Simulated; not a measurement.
# Ir6B8Hf2, r2SCAN +U: a self-consistent calculation at fixed positions

Program: an electronic-structure code (development build), plane waves with its own PAW datasets. The cell is a crystal's, with a point defect. It was generated, and needn't be a real material.

## Input

Lengths are in Å, energies in eV and positions fractional. Keys for the starting density, mixing and convergence are left out.

```yaml
crystal:
  lattice:
    - [7.808312, -0.147098, 0.14397]
    - [-4.031547, 6.70176, 0.090418]
    - [0.066511, 0.086633, 3.552595]
  atoms:
    - { symbol: Ir, position: [0.077635, 0.331289, 0.241776] }
    - { symbol: Ir, position: [0.744027, 0.063844, 0.754972] }
    - { symbol: Ir, position: [0.6692, 0.742634, 0.248068] }
    - { symbol: Ir, position: [0.928006, 0.671644, 0.74458] }
    - { symbol: B, position: [0.26302, 0.936176, 0.257611] }
    - { symbol: Ir, position: [0.328263, 0.25185, 0.746215] }
    - { symbol: Hf, position: [0.336419, 0.665714, 0.753204] }
    - { symbol: Hf, position: [0.662944, 0.321617, 0.249529] }
    - { symbol: B, position: [0.998657, 0.002371, 0.994328] }
    - { symbol: B, position: [0.99476, 0.999106, 0.505166] }
    - { symbol: B, position: [0.392544, 0.435898, 0.266357] }
    - { symbol: Ir, position: [0.956279, 0.388895, 0.752249] }
    - { symbol: B, position: [0.555198, 0.95021, 0.246217] }
    - { symbol: B, position: [0.603144, 0.567682, 0.739381] }
    - { symbol: B, position: [0.041598, 0.604938, 0.250393] }
    - { symbol: B, position: [0.433262, 0.042153, 0.743442] }
kpoints:
  mp_grid: { grid: [3, 3, 5], shift: [0.0, 0.0, 0.0] }
magnetization:
  spin_polarized: false
scf:
  occupations: { method: tetrahedron }
  lower_state_search: "off"
hamiltonian:
  pseudopotentials: { kind: paw }
  xc: r2scan
  hubbard:
    projectors: all-electron-ortho-atomic
    sites: [{ species: Ir, l: d, u_eff: 3.7 }]
basis:
  ecutwfc: 500
```

## Result

- Free energy: -104387.1560 eV per cell, -6524.1973 eV per atom (its zero depends on the PAW datasets)
- Valence electrons: 178
- k-points at the start of the run: 23
- Spin: not polarised

Electrons near each atom are the smooth valence density's integral over a sphere (radii in Å: Ir 1.40, B 1.15, Hf 1.40). The spheres may overlap, only waves up to 11 Å⁻¹ are summed, and the values aren't ionic charges.

| Atom | Electrons |
|---|---|
| Ir 1 | 17.14 |
| Ir 2 | 16.80 |
| Ir 3 | 16.48 |
| Ir 4 | 16.51 |
| B 5 | 2.36 |
| Ir 6 | 16.43 |
| Hf 7 | 24.08 |
| Hf 8 | 24.06 |
| B 9 | 2.94 |
| B 10 | 2.92 |
| B 11 | 3.11 |
| Ir 12 | 17.93 |
| B 13 | 2.96 |
| B 14 | 3.08 |
| B 15 | 3.08 |
| B 16 | 2.80 |

Eigenvalues of the Hubbard occupation matrices (for one spin):

- Ir 1 5d: 0.71 0.77 0.79 0.85 0.86
- Ir 2 5d: 0.75 0.76 0.80 0.83 0.86
- Ir 3 5d: 0.73 0.76 0.81 0.82 0.85
- Ir 4 5d: 0.71 0.73 0.81 0.85 0.88
- Ir 6 5d: 0.72 0.74 0.82 0.83 0.86
- Ir 12 5d: 0.73 0.76 0.79 0.83 0.84

Long-wave Fourier components of the smooth valence density, as the integral over the cell of the density times exp(-iG·r), in electrons:

| h k l | d, Å | Re | Im |
|---|---|---|---|
| 1 -1 0 | 6.839 | -15.8 | 17.6 |
| 0 1 0 | 6.619 | -29.6 | -13.7 |
| 1 0 0 | 6.607 | 0.61 | 15.3 |
| 1 -2 0 | 3.907 | 23.0 | -5.79 |
| 2 -1 0 | 3.900 | 7.06 | -4.70 |
| 1 1 0 | 3.777 | -2.63 | 2.61 |
| 0 0 1 | 3.547 | 0.63 | 20.0 |
| 2 -2 0 | 3.419 | -19.8 | -12.8 |
| 0 2 0 | 3.309 | -35.4 | 0.33 |
| 2 0 0 | 3.304 | -11.7 | 3.98 |
| 1 0 1 | 3.203 | 24.3 | 9.15 |
| 0 1 1 | 3.194 | -17.1 | 0.54 |
| 1 -1 1 | 3.159 | -14.1 | -9.21 |
| 1 -1 -1 | 3.139 | 12.5 | 12.8 |

This state isn't known to be the ground state.
